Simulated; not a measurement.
# La4PdO7C, r2SCAN: a self-consistent calculation at fixed positions

Program: an electronic-structure code (development build), plane waves with its own PAW datasets. The cell is a crystal's, with a point defect. It was generated, and needn't be a real material.

## Input

Lengths are in Å, energies in eV and positions fractional. Keys for the starting density, mixing and convergence are left out.

```yaml
crystal:
  lattice:
    - [-0.002928, 3.953499, -0.012749]
    - [6.596453, -1.981647, 0.02901]
    - [-0.260047, 1.998654, -6.81358]
  atoms:
    - { symbol: La, position: [0.714113, 0.334206, 0.871806] }
    - { symbol: La, position: [0.248282, 0.674512, 0.14495] }
    - { symbol: La, position: [0.587041, 0.777891, 0.584758] }
    - { symbol: La, position: [0.425173, 0.201438, 0.373423] }
    - { symbol: Pd, position: [0.046773, 0.012304, 0.007235] }
    - { symbol: O, position: [0.495056, 0.004165, 0.97634] }
    - { symbol: O, position: [0.399636, 0.417112, 0.676962] }
    - { symbol: O, position: [0.672341, 0.580722, 0.300908] }
    - { symbol: O, position: [0.040932, 0.294568, 0.140074] }
    - { symbol: O, position: [0.843154, 0.714002, 0.889576] }
    - { symbol: O, position: [0.85782, 0.142926, 0.543661] }
    - { symbol: O, position: [0.226681, 0.856541, 0.438508] }
    - { symbol: C, position: [0.966744, 0.603941, 0.577273] }
kpoints:
  mp_grid: { grid: [5, 3, 3], shift: [0.5, 0.5, 0.5] }
magnetization:
  spin_polarized: false
scf:
  occupations: { method: fermi_dirac }
  lower_state_search: "off"
hamiltonian:
  pseudopotentials: { kind: paw }
  xc: r2scan
basis:
  ecutwfc: 500
```

## Result

- Free energy: -36283.9976 eV per cell, -2791.0767 eV per atom (its zero depends on the PAW datasets)
- Energy extrapolated to zero smearing: -36283.9090 eV per cell
- Valence electrons: 108
- k-points at the start of the run: 23
- Spin: not polarised

Electrons near each atom are the smooth valence density's integral over a sphere (radii in Å: La 1.40, Pd 1.40, O 0.95, C 1.06). The spheres may overlap, only waves up to 11 Å⁻¹ are summed, and the values aren't ionic charges.

| Atom | Electrons |
|---|---|
| La 1 | 8.32 |
| La 2 | 8.43 |
| La 3 | 8.68 |
| La 4 | 8.36 |
| Pd 5 | 18.03 |
| O 6 | 5.90 |
| O 7 | 5.67 |
| O 8 | 5.76 |
| O 9 | 5.70 |
| O 10 | 5.62 |
| O 11 | 5.74 |
| O 12 | 5.81 |
| C 13 | 3.43 |

Long-wave Fourier components of the smooth valence density, as its integral over the cell times exp(-iG·r), in electrons:

| h k l | d, Å | Re | Im |
|---|---|---|---|
| 0 0 1 | 6.806 | 9.24 | -2.24 |
| 0 1 0 | 6.589 | 9.14 | 1.23 |
| 0 1 -1 | 4.835 | 10.4 | -1.75 |
| 0 1 1 | 4.639 | 11.1 | -4.89 |
| 1 -1 1 | 3.667 | 4.11 | -0.47 |
| 1 0 0 | 3.652 | 4.77 | 0.24 |
| 1 0 1 | 3.642 | 4.65 | -4.55 |
| 1 -1 0 | 3.632 | 8.39 | -6.02 |
| 0 0 2 | 3.403 | 20.3 | -1.41 |
| 0 2 0 | 3.295 | -1.29 | -4.96 |
| 0 1 -2 | 3.076 | 26.3 | -1.85 |
| 0 2 -1 | 3.015 | 20.6 | -1.06 |
| 0 1 2 | 2.974 | 25.0 | 5.31 |
| 1 -1 2 | 2.934 | 23.4 | -1.38 |

This state isn't known to be the ground state.
